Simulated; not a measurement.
# Al4As2In, PBE with spin-orbit coupling: a self-consistent calculation at fixed positions

Program: an electronic-structure code (development build), plane waves with its own PAW datasets. The cell is a crystal's, with a point defect. It was generated, and needn't be a real material.

## Input

Lengths are in Å, energies in eV and positions fractional. Keys for the starting density, mixing and convergence are left out.

```yaml
crystal:
  lattice:
    - [4.105099, 0.003202, 0.009792]
    - [0.003202, 4.06586, -0.000758]
    - [0.016125, -0.001248, 6.751973]
  atoms:
    - { symbol: Al, position: [0.022996, 0.02831, 0.999539] }
    - { symbol: Al, position: [0.484885, 0.525367, 0.968771] }
    - { symbol: Al, position: [0.99454, 0.525373, 0.343236] }
    - { symbol: Al, position: [0.484101, 0.98148, 0.637728] }
    - { symbol: As, position: [0.016494, 0.519335, 0.753449] }
    - { symbol: As, position: [0.555707, 0.975905, 0.271733] }
    - { symbol: In, position: [0.973124, 0.025964, 0.539977] }
kpoints:
  mp_grid: { grid: [5, 5, 3], shift: [0.0, 0.5, 0.5] }
magnetization:
  noncollinear: true
  spin_orbit: true
scf:
  occupations: { method: fermi_dirac }
hamiltonian:
  pseudopotentials: { kind: paw_fr }
  xc: pbe
basis:
  ecutwfc: 420
```

## Result

- Free energy: -17454.0921 eV per cell, -2493.4417 eV per atom (its zero depends on the PAW datasets)
- Energy extrapolated to zero smearing: -17454.0499 eV per cell
- Valence electrons: 55
- k-points at the start of the run: 38
- Spin: spinor wavefunctions, with every site's spin moment under 0.01 μB

Electrons near each atom are the smooth valence density's integral over a sphere (radii in Å: Al 1.40, As 1.40, In 1.40). The spheres may overlap, only waves up to 11 Å⁻¹ are summed, and the values aren't ionic charges.

| Atom | Electrons |
|---|---|
| Al 1 | 2.18 |
| Al 2 | 2.19 |
| Al 3 | 2.31 |
| Al 4 | 2.90 |
| As 5 | 14.51 |
| As 6 | 14.29 |
| In 7 | 12.59 |

Long-wave Fourier components of the smooth valence density, as its integral over the cell times exp(-iG·r), in electrons:

| h k l | d, Å | Re | Im |
|---|---|---|---|
| 0 0 1 | 6.752 | -10.9 | 3.25 |
| 1 0 0 | 4.105 | 9.97 | 4.01 |
| 0 1 0 | 4.066 | 9.30 | 1.99 |
| 1 0 1 | 3.515 | -1.80 | 19.7 |
| 1 0 -1 | 3.500 | -11.0 | -23.9 |
| 0 1 -1 | 3.484 | -10.6 | 19.4 |
| 0 1 1 | 3.482 | -9.30 | -17.4 |
| 0 0 2 | 3.376 | -12.8 | -0.37 |
| 1 1 0 | 2.891 | -12.0 | 4.00 |
| 1 -1 0 | 2.886 | -11.6 | 7.00 |
| 1 1 1 | 2.661 | -4.92 | 1.42 |
| 1 -1 1 | 2.658 | -0.52 | -2.22 |
| 1 1 -1 | 2.655 | -4.53 | -2.01 |
| 1 -1 -1 | 2.651 | -8.49 | -3.01 |

This state isn't known to be the ground state.
